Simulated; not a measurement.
# Ni2Ge2Ba, PBE: a self-consistent calculation at fixed positions

Program: an electronic-structure code (development build), plane waves with its own PAW datasets. The cell is a known structure type with other elements put in, at an estimated volume. It was generated, and needn't be a real material.

## Input

Lengths are in Å, energies in eV and positions fractional. Keys for the starting density, mixing and convergence are left out.

```yaml
crystal:
  lattice:
    - [2.167449, 3.754131, 0.0]
    - [-2.167449, 3.754131, 0.0]
    - [0.0, 0.0, 7.361147]
  atoms:
    - { symbol: Ni, position: [0.3333, 0.3334, 0.6247] }
    - { symbol: Ni, position: [0.6667, 0.6666, 0.3753] }
    - { symbol: Ge, position: [0.3333, 0.3334, 0.268] }
    - { symbol: Ge, position: [0.6667, 0.6666, 0.732] }
    - { symbol: Ba, position: [0.0, 0.0, 0.0] }
kpoints:
  mp_grid: { grid: [5, 5, 3], shift: [0.0, 0.0, 0.0] }
magnetization:
  spin_polarized: false
scf:
  occupations: { method: fermi_dirac }
  lower_state_search: "off"
hamiltonian:
  pseudopotentials: { kind: paw }
  xc: pbe
basis:
  ecutwfc: 420
```

## Result

- Free energy: -26218.9554 eV per cell, -5243.7911 eV per atom (its zero depends on the PAW datasets)
- Energy extrapolated to zero smearing: -26218.8804 eV per cell
- Valence electrons: 74
- k-points at the start of the run: 24
- Spin: not polarised

Electrons near each atom are the smooth valence density's integral over a sphere (radii in Å: Ni 1.38, Ge 1.40, Ba 1.40). The spheres may overlap, only waves up to 11 Å⁻¹ are summed, and the values aren't ionic charges.

| Atom | Electrons |
|---|---|
| Ni 1 | 17.27 |
| Ni 2 | 17.27 |
| Ge 3 | 12.82 |
| Ge 4 | 12.82 |
| Ba 5 | 7.45 |

Long-wave Fourier components of the smooth valence density, as its integral over the cell times exp(-iG·r), in electrons:

| h k l | d, Å | Re | Im |
|---|---|---|---|
| 0 0 1 | 7.361 | -19.1 | 0.00 |
| 0 1 0 | 3.754 | -20.9 | 0.00 |
| 1 0 0 | 3.754 | -20.9 | 0.00 |
| 1 1 0 | 3.754 | -20.9 | 0.00 |
| 0 0 2 | 3.681 | -16.1 | 0.00 |
| 0 1 1 | 3.344 | 15.1 | 0.00 |
| 0 1 -1 | 3.344 | 15.4 | 0.00 |
| 1 0 1 | 3.344 | 15.1 | 0.00 |
| 1 0 -1 | 3.344 | 15.4 | 0.00 |
| 1 1 1 | 3.344 | 15.4 | 0.00 |
| 1 1 -1 | 3.344 | 15.1 | 0.00 |
| 0 1 2 | 2.628 | -7.22 | 0.00 |
| 0 1 -2 | 2.628 | 29.8 | 0.00 |
| 1 0 2 | 2.628 | -7.23 | 0.00 |

This state isn't known to be the ground state.
